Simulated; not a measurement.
# GdS2Na, r2SCAN: a self-consistent calculation at fixed positions

Program: an electronic-structure code (development build), plane waves with its own PAW datasets. The cell is strained, with displaced atoms. It was generated, and needn't be a real material.

## Input

Lengths are in Å, energies in eV and positions fractional. Keys for the starting density, mixing and convergence are left out.

```yaml
crystal:
  lattice:
    - [4.074884, -0.033412, 0.013956]
    - [-2.066378, 3.631205, 0.034716]
    - [0.042392, -2.32997, 6.800879]
  atoms:
    - { symbol: Gd, position: [0.034676, 0.009228, 0.014264] }
    - { symbol: S, position: [0.22838, 0.545154, 0.7759] }
    - { symbol: S, position: [0.704858, 0.477523, 0.228199] }
    - { symbol: Na, position: [0.530778, 0.02161, 0.504973] }
kpoints:
  mp_grid: { grid: [5, 5, 3], shift: [0.0, 0.0, 0.0] }
magnetization:
  spin_polarized: true
scf:
  occupations: { method: fermi_dirac }
hamiltonian:
  pseudopotentials: { kind: paw }
  xc: r2scan
basis:
  ecutwfc: 500
```

## Result

- Free energy: -12654.5545 eV per cell, -3163.6386 eV per atom (its zero depends on the PAW datasets)
- Energy extrapolated to zero smearing: -12654.5545 eV per cell
- Valence electrons: 39
- k-points at the start of the run: 38
- Spin: collinear
- Total spin moment of the cell: about 7.0 μB

Electrons near each atom are the smooth valence density's integral over a sphere (radii in Å: Gd 1.40, S 1.32, Na 1.40). The spheres may overlap, only waves up to 11 Å⁻¹ are summed, and the values aren't ionic charges. The spin moments are the program's own, from other spheres that don't overlap.

| Atom | Electrons | Spin moment, μB |
|---|---|---|
| Gd 1 | 15.62 | 6.95 |
| S 2 | 5.36 | -0.03 |
| S 3 | 5.41 | -0.03 |
| Na 4 | 8.19 | 0.00 |

Long-wave Fourier components of the smooth valence density, as the integral over the cell of the density times exp(-iG·r), in electrons:

| h k l | d, Å | Re | Im |
|---|---|---|---|
| 0 0 1 | 6.827 | 8.93 | -1.12 |
| 0 1 -1 | 3.544 | 5.15 | 1.08 |
| 1 -1 0 | 3.524 | 3.57 | -1.74 |
| 1 0 0 | 3.484 | 3.92 | -1.27 |
| 0 1 0 | 3.433 | 11.9 | -1.15 |
| 0 0 2 | 3.414 | 12.0 | -2.33 |
| 1 -1 1 | 3.369 | 11.7 | -5.19 |
| 1 0 -1 | 3.315 | 11.8 | -3.99 |
| 1 -1 -1 | 2.938 | 21.5 | 0.58 |
| 1 0 1 | 2.927 | 21.0 | -3.53 |
| 0 1 -2 | 2.920 | 21.8 | 0.52 |
| 0 1 1 | 2.742 | 1.49 | -0.19 |
| 1 -1 2 | 2.686 | 1.84 | -2.58 |
| 1 0 -2 | 2.649 | 2.06 | 0.21 |

This state isn't known to be the ground state.
